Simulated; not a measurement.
# Nb4Ga6Hf6, a composed functional: a self-consistent calculation at fixed positions

Program: an electronic-structure code (development build), plane waves with its own PAW datasets. The cell is a crystal's, with a point defect. It was generated, and needn't be a real material.

## Input

Lengths are in Å, energies in eV and positions fractional. Keys for the starting density, mixing and convergence are left out.

```yaml
crystal:
  lattice:
    - [4.028347, 6.890867, -0.113687]
    - [-3.875036, 6.802352, -0.095342]
    - [-0.012682, -0.083432, 5.194693]
  atoms:
    - { symbol: Nb, position: [0.334206, 0.337487, 0.004282] }
    - { symbol: Ga, position: [0.670221, 0.668147, 0.490098] }
    - { symbol: Nb, position: [0.668672, 0.663085, 0.00085] }
    - { symbol: Nb, position: [0.338246, 0.323741, 0.49433] }
    - { symbol: Hf, position: [0.242109, 0.753949, 0.236025] }
    - { symbol: Hf, position: [0.244267, 0.999806, 0.761672] }
    - { symbol: Hf, position: [0.996237, 0.24864, 0.240002] }
    - { symbol: Hf, position: [0.760695, 0.238528, 0.749489] }
    - { symbol: Hf, position: [0.748844, 0.007568, 0.241642] }
    - { symbol: Hf, position: [0.991864, 0.758688, 0.746283] }
    - { symbol: Ga, position: [0.608216, 0.394658, 0.241469] }
    - { symbol: Ga, position: [0.606239, 0.999951, 0.74865] }
    - { symbol: Ga, position: [0.007357, 0.609729, 0.242738] }
    - { symbol: Ga, position: [0.394326, 0.608883, 0.748677] }
    - { symbol: Ga, position: [0.390972, 0.99821, 0.260016] }
    - { symbol: Nb, position: [0.999104, 0.392072, 0.743256] }
kpoints:
  mp_grid: { grid: [3, 3, 4], shift: [0.0, 0.5, 0.0] }
magnetization:
  spin_polarized: false
scf:
  occupations: { method: fermi_dirac }
  lower_state_search: "off"
hamiltonian:
  pseudopotentials: { kind: paw }
  xc: { exchange: { b88: 0.65, rpw86: 0.35 }, correlation: lda }
basis:
  ecutwfc: 420
```

## Result

- Free energy: -136611.5165 eV per cell, -8538.2198 eV per atom (its zero depends on the PAW datasets)
- Energy extrapolated to zero smearing: -136611.3231 eV per cell
- Valence electrons: 286
- k-points at the start of the run: 19
- Spin: not polarised

Electrons near each atom are the smooth valence density's integral over a sphere (radii in Å: Nb 1.40, Ga 1.40, Hf 1.40). The spheres may overlap, only waves up to 11 Å⁻¹ are summed, and the values aren't ionic charges.

| Atom | Electrons |
|---|---|
| Nb 1 | 11.64 |
| Ga 2 | 12.33 |
| Nb 3 | 11.53 |
| Nb 4 | 11.63 |
| Hf 5 | 24.05 |
| Hf 6 | 24.09 |
| Hf 7 | 24.14 |
| Hf 8 | 24.09 |
| Hf 9 | 24.05 |
| Hf 10 | 24.07 |
| Ga 11 | 12.56 |
| Ga 12 | 12.57 |
| Ga 13 | 12.56 |
| Ga 14 | 12.50 |
| Ga 15 | 12.54 |
| Nb 16 | 11.83 |

Long-wave Fourier components of the smooth valence density, as its integral over the cell times exp(-iG·r), in electrons:

| h k l | d, Å | Re | Im |
|---|---|---|---|
| 1 0 0 | 6.910 | 13.9 | 2.19 |
| 1 1 0 | 6.843 | 14.7 | 0.47 |
| 0 1 0 | 6.778 | 15.7 | 0.04 |
| 0 0 1 | 5.193 | 4.46 | -2.29 |
| 1 1 -1 | 4.200 | 4.59 | -0.65 |
| 1 0 -1 | 4.191 | 3.09 | -3.14 |
| 0 1 -1 | 4.146 | 2.73 | -4.57 |
| 1 0 1 | 4.113 | 1.08 | -2.77 |
| 0 1 1 | 4.099 | -0.45 | 3.00 |
| 1 1 1 | 4.076 | 4.21 | 0.76 |
| 2 1 0 | 3.989 | -26.9 | 0.48 |
| 1 -1 0 | 3.951 | -29.0 | -0.38 |
| 1 2 0 | 3.913 | -28.6 | -0.99 |
| 2 0 0 | 3.455 | -28.2 | -0.07 |

This state isn't known to be the ground state.
